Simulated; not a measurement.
# Ga4Cl4Te4, r2SCAN: a self-consistent calculation at fixed positions

Program: an electronic-structure code (development build), plane waves with its own PAW datasets. The cell matches entry 7221395 of the Crystallography Open Database, at 1.023 times its volume per atom.

## Input

Lengths are in Å, energies in eV and positions fractional. Keys for the starting density, mixing and convergence are left out.

```yaml
crystal:
  lattice:
    - [5.896771, 0.0, 0.0]
    - [0.0, 14.576672, 0.0]
    - [0.0, 0.0, 4.113229]
  atoms:
    - { symbol: Ga, position: [0.0208, 0.3135, 0.0] }
    - { symbol: Ga, position: [0.9792, 0.6865, 0.0] }
    - { symbol: Ga, position: [0.5208, 0.1865, 0.5] }
    - { symbol: Ga, position: [0.4792, 0.8135, 0.5] }
    - { symbol: Cl, position: [0.2636, 0.428, 0.0] }
    - { symbol: Cl, position: [0.7364, 0.572, 0.0] }
    - { symbol: Cl, position: [0.7636, 0.072, 0.5] }
    - { symbol: Cl, position: [0.2364, 0.928, 0.5] }
    - { symbol: Te, position: [0.245, 0.1563, 0.0] }
    - { symbol: Te, position: [0.755, 0.8437, 0.0] }
    - { symbol: Te, position: [0.745, 0.3437, 0.5] }
    - { symbol: Te, position: [0.255, 0.6563, 0.5] }
kpoints:
  mp_grid: { grid: [3, 2, 5], shift: [0.0, 0.5, 0.0] }
magnetization:
  spin_polarized: false
scf:
  occupations: { method: fermi_dirac }
  lower_state_search: "off"
hamiltonian:
  pseudopotentials: { kind: paw }
  xc: r2scan
basis:
  ecutwfc: 500
```

## Result

- Free energy: -47484.7690 eV per cell, -3957.0641 eV per atom (its zero depends on the PAW datasets)
- Energy extrapolated to zero smearing: -47484.7690 eV per cell
- Valence electrons: 144
- k-points at the start of the run: 6
- Spin: not polarised

Electrons near each atom are the smooth valence density's integral over a sphere (radii in Å: Ga 1.40, Cl 1.28, Te 1.40). The spheres may overlap, only waves up to 11 Å⁻¹ are summed, and the values aren't ionic charges.

| Atom | Electrons |
|---|---|
| Ga 1 | 12.10 |
| Ga 2 | 12.10 |
| Ga 3 | 12.10 |
| Ga 4 | 12.10 |
| Cl 5 | 6.23 |
| Cl 6 | 6.23 |
| Cl 7 | 6.23 |
| Cl 8 | 6.23 |
| Te 9 | 14.14 |
| Te 10 | 14.14 |
| Te 11 | 14.14 |
| Te 12 | 14.14 |

Long-wave Fourier components of the smooth valence density, as its integral over the cell times exp(-iG·r), in electrons:

| h k l | d, Å | Re | Im |
|---|---|---|---|
| 0 2 0 | 7.288 | -39.7 | 0.00 |
| 1 1 0 | 5.466 | -14.7 | 0.00 |
| 1 -1 0 | 5.466 | -14.7 | 0.00 |
| 1 2 0 | 4.584 | -25.1 | 0.00 |
| 1 -2 0 | 4.584 | 25.1 | 0.00 |
| 0 1 1 | 3.959 | -7.36 | 0.00 |
| 0 1 -1 | 3.959 | -7.36 | 0.00 |
| 1 3 0 | 3.750 | 35.8 | 0.00 |
| 1 -3 0 | 3.750 | 35.8 | 0.00 |
| 0 4 0 | 3.644 | -35.7 | 0.00 |
| 1 0 1 | 3.374 | 38.0 | 0.00 |
| 1 0 -1 | 3.374 | 38.0 | 0.00 |
| 1 1 1 | 3.287 | -45.2 | 0.00 |
| 1 1 -1 | 3.287 | -45.2 | 0.00 |

This state isn't known to be the ground state.
